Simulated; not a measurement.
# Yb2Cu2B2, PBE: a self-consistent calculation at fixed positions

Program: an electronic-structure code (development build), plane waves with its own PAW datasets. The cell is a known structure type with other elements put in, then strained and with its atoms displaced. It was generated, and needn't be a real material.

## Input

Lengths are in Å, energies in eV and positions fractional. Keys for the starting density, mixing and convergence are left out.

```yaml
crystal:
  lattice:
    - [1.925573, 3.3355, 6.4e-05]
    - [-1.925494, 3.335454, 5.0e-05]
    - [2.4e-05, 0.000115, 6.667197]
  atoms:
    - { symbol: Yb, position: [0.995595, 0.002398, 0.991636] }
    - { symbol: Yb, position: [0.010038, 0.98694, 0.501907] }
    - { symbol: Cu, position: [0.311841, 0.352502, 0.250241] }
    - { symbol: Cu, position: [0.656998, 0.663298, 0.754249] }
    - { symbol: B, position: [0.315517, 0.337112, 0.741654] }
    - { symbol: B, position: [0.656434, 0.665701, 0.249485] }
kpoints:
  mp_grid: { grid: [5, 5, 3], shift: [0.0, 0.0, 0.0] }
magnetization:
  spin_polarized: false
scf:
  occupations: { method: fermi_dirac }
  lower_state_search: "off"
hamiltonian:
  pseudopotentials: { kind: paw }
  xc: pbe
basis:
  ecutwfc: 420
```

## Result

- Free energy: -41151.9476 eV per cell, -6858.6579 eV per atom (its zero depends on the PAW datasets)
- Energy extrapolated to zero smearing: -41151.8306 eV per cell
- Valence electrons: 92
- k-points at the start of the run: 38
- Spin: not polarised

Electrons near each atom are the smooth valence density's integral over a sphere (radii in Å: Yb 1.40, Cu 1.40, B 1.15). The spheres may overlap, only waves up to 11 Å⁻¹ are summed, and the values aren't ionic charges.

| Atom | Electrons |
|---|---|
| Yb 1 | 22.21 |
| Yb 2 | 22.22 |
| Cu 3 | 18.89 |
| Cu 4 | 18.94 |
| B 5 | 2.65 |
| B 6 | 2.61 |

Long-wave Fourier components of the smooth valence density, as its integral over the cell times exp(-iG·r), in electrons:

| h k l | d, Å | Re | Im |
|---|---|---|---|
| 0 0 1 | 6.667 | 0.29 | 1.40 |
| 1 1 0 | 3.336 | 18.9 | -0.27 |
| 1 0 0 | 3.335 | 19.1 | -2.17 |
| 0 1 0 | 3.335 | 16.1 | 2.03 |
| 0 0 2 | 3.334 | 1.05 | 2.09 |
| 1 1 1 | 2.983 | 23.1 | 1.56 |
| 1 1 -1 | 2.983 | -23.3 | -2.64 |
| 1 0 1 | 2.983 | -23.3 | 0.66 |
| 1 0 -1 | 2.983 | 23.0 | 3.14 |
| 0 1 1 | 2.983 | -21.8 | 1.06 |
| 0 1 -1 | 2.983 | 21.5 | -3.40 |
| 1 1 2 | 2.358 | 41.0 | 1.93 |
| 1 1 -2 | 2.358 | 39.7 | 0.21 |
| 1 0 2 | 2.358 | 39.5 | 1.54 |

This state isn't known to be the ground state.
